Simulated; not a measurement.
# YO6Ba2Nb, r2SCAN +U: a self-consistent calculation at fixed positions

Program: an electronic-structure code (development build), plane waves with its own PAW datasets. The cell matches entry 1528502 of the Crystallography Open Database, at 0.993 times its volume per atom.

## Input

Lengths are in Å, energies in eV and positions fractional. Keys for the starting density, mixing and convergence are left out.

```yaml
crystal:
  lattice:
    - [0.0, 4.205845, 4.205845]
    - [4.205845, 0.0, 4.205845]
    - [4.205845, 4.205845, 0.0]
  atoms:
    - { symbol: "Y", position: [0.0, 0.0, 0.0] }
    - { symbol: O, position: [0.7335, 0.2665, 0.2665] }
    - { symbol: O, position: [0.2665, 0.7335, 0.2665] }
    - { symbol: O, position: [0.2665, 0.7335, 0.7335] }
    - { symbol: O, position: [0.7335, 0.2665, 0.7335] }
    - { symbol: O, position: [0.2665, 0.2665, 0.7335] }
    - { symbol: O, position: [0.7335, 0.7335, 0.2665] }
    - { symbol: Ba, position: [0.25, 0.25, 0.25] }
    - { symbol: Ba, position: [0.75, 0.75, 0.75] }
    - { symbol: Nb, position: [0.5, 0.5, 0.5] }
kpoints:
  mp_grid: { grid: [4, 4, 4], shift: [0.0, 0.0, 0.0] }
magnetization:
  spin_polarized: true
scf:
  occupations: { method: fermi_dirac, width: 0.0108 }
hamiltonian:
  pseudopotentials: { kind: paw }
  xc: r2scan
  hubbard:
    projectors: all-electron-ortho-atomic
    sites:
      - { species: Nb, l: d, u_eff: 1.86 }
      - { species: O, l: p, u_eff: 0.0 }
    v: [{ species: [Nb, O], l: [d, p], v: 1.52, r_cut: 2.357 }]
basis:
  ecutwfc: 500
```

## Result

- Free energy: -23782.7381 eV per cell, -2378.2738 eV per atom (its zero depends on the PAW datasets)
- Energy extrapolated to zero smearing: -23782.7381 eV per cell
- Valence electrons: 80
- k-points at the start of the run: 8
- Spin: collinear, with every site's spin moment under 0.01 μB

Electrons near each atom are the smooth valence density's integral over a sphere (radii in Å: Y 1.40, O 0.95, Ba 1.40, Nb 1.40). The spheres may overlap, only waves up to 11 Å⁻¹ are summed, and the values aren't ionic charges.

| Atom | Electrons |
|---|---|
| Y 1 | 9.12 |
| O 2 | 5.77 |
| O 3 | 5.77 |
| O 4 | 5.77 |
| O 5 | 5.77 |
| O 6 | 5.77 |
| O 7 | 5.77 |
| Ba 8 | 7.35 |
| Ba 9 | 7.35 |
| Nb 10 | 12.24 |

Long-wave Fourier components of the smooth valence density, as its integral over the cell times exp(-iG·r), in electrons:

| h k l | d, Å | Re | Im |
|---|---|---|---|
| 0 1 0 | 4.856 | -5.18 | 0.00 |
| 1 0 0 | 4.856 | -5.18 | 0.00 |
| 1 1 1 | 4.856 | -5.18 | 0.00 |
| 0 0 1 | 4.856 | -5.18 | 0.00 |
| 0 1 1 | 4.206 | 15.9 | 0.00 |
| 1 0 1 | 4.206 | 15.9 | 0.00 |
| 1 1 0 | 4.206 | 15.9 | 0.00 |
| 1 2 1 | 2.974 | 9.76 | 0.00 |
| 1 -1 0 | 2.974 | 9.76 | 0.00 |
| 2 1 1 | 2.974 | 9.76 | 0.00 |
| 0 1 -1 | 2.974 | 9.76 | 0.00 |
| 1 0 -1 | 2.974 | 9.76 | 0.00 |
| 1 1 2 | 2.974 | 9.76 | 0.00 |
| 0 2 1 | 2.536 | -0.31 | 0.00 |

This state isn't known to be the ground state.
